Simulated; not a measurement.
# Os4Te8, r2SCAN: a self-consistent calculation at fixed positions

Program: an electronic-structure code (development build), plane waves with its own PAW datasets. The cell matches entry 5910143 of the Crystallography Open Database, at 1.037 times its volume per atom.

## Input

Lengths are in Å, energies in eV and positions fractional. Keys for the starting density, mixing and convergence are left out.

```yaml
crystal:
  lattice:
    - [6.437294, 0.0, 0.0]
    - [0.0, 6.437294, 0.0]
    - [0.0, 0.0, 6.437294]
  atoms:
    - { symbol: Os, position: [0.0, 0.0, 0.0] }
    - { symbol: Os, position: [0.5, 0.0, 0.5] }
    - { symbol: Os, position: [0.5, 0.5, 0.0] }
    - { symbol: Os, position: [0.0, 0.5, 0.5] }
    - { symbol: Te, position: [0.384, 0.384, 0.384] }
    - { symbol: Te, position: [0.116, 0.616, 0.884] }
    - { symbol: Te, position: [0.884, 0.116, 0.616] }
    - { symbol: Te, position: [0.616, 0.884, 0.116] }
    - { symbol: Te, position: [0.616, 0.616, 0.616] }
    - { symbol: Te, position: [0.884, 0.384, 0.116] }
    - { symbol: Te, position: [0.116, 0.884, 0.384] }
    - { symbol: Te, position: [0.384, 0.116, 0.884] }
kpoints:
  mp_grid: { grid: [3, 3, 3], shift: [0.0, 0.0, 0.0] }
magnetization:
  spin_polarized: false
scf:
  occupations: { method: fermi_dirac }
  lower_state_search: "off"
hamiltonian:
  pseudopotentials: { kind: paw }
  xc: r2scan
basis:
  ecutwfc: 500
```

## Result

- Free energy: -101549.5022 eV per cell, -8462.4585 eV per atom (its zero depends on the PAW datasets)
- Energy extrapolated to zero smearing: -101549.5012 eV per cell
- Valence electrons: 192
- k-points at the start of the run: 4
- Spin: not polarised

Electrons near each atom are the smooth valence density's integral over a sphere (radii in Å: Os 1.40, Te 1.40). The spheres may overlap, only waves up to 11 Å⁻¹ are summed, and the values aren't ionic charges.

| Atom | Electrons |
|---|---|
| Os 1 | 14.96 |
| Os 2 | 14.96 |
| Os 3 | 14.96 |
| Os 4 | 14.96 |
| Te 5 | 14.30 |
| Te 6 | 14.30 |
| Te 7 | 14.30 |
| Te 8 | 14.30 |
| Te 9 | 14.30 |
| Te 10 | 14.30 |
| Te 11 | 14.30 |
| Te 12 | 14.30 |

Long-wave Fourier components of the smooth valence density, as its integral over the cell times exp(-iG·r), in electrons:

| h k l | d, Å | Re | Im |
|---|---|---|---|
| 1 1 1 | 3.717 | 7.66 | 0.00 |
| 1 1 -1 | 3.717 | 7.66 | 0.00 |
| 1 -1 1 | 3.717 | 7.66 | 0.00 |
| 1 -1 -1 | 3.717 | 7.66 | 0.00 |
| 0 0 2 | 3.219 | 48.2 | 0.00 |
| 0 2 0 | 3.219 | 48.2 | 0.00 |
| 2 0 0 | 3.219 | 48.2 | 0.00 |
| 0 2 1 | 2.879 | 47.6 | 0.00 |
| 0 2 -1 | 2.879 | -47.6 | 0.00 |
| 1 0 2 | 2.879 | 47.6 | 0.00 |
| 1 0 -2 | 2.879 | -47.6 | 0.00 |
| 2 1 0 | 2.879 | 47.6 | 0.00 |
| 2 -1 0 | 2.879 | -47.6 | 0.00 |
| 1 1 2 | 2.628 | -32.7 | 0.00 |

This state isn't known to be the ground state.
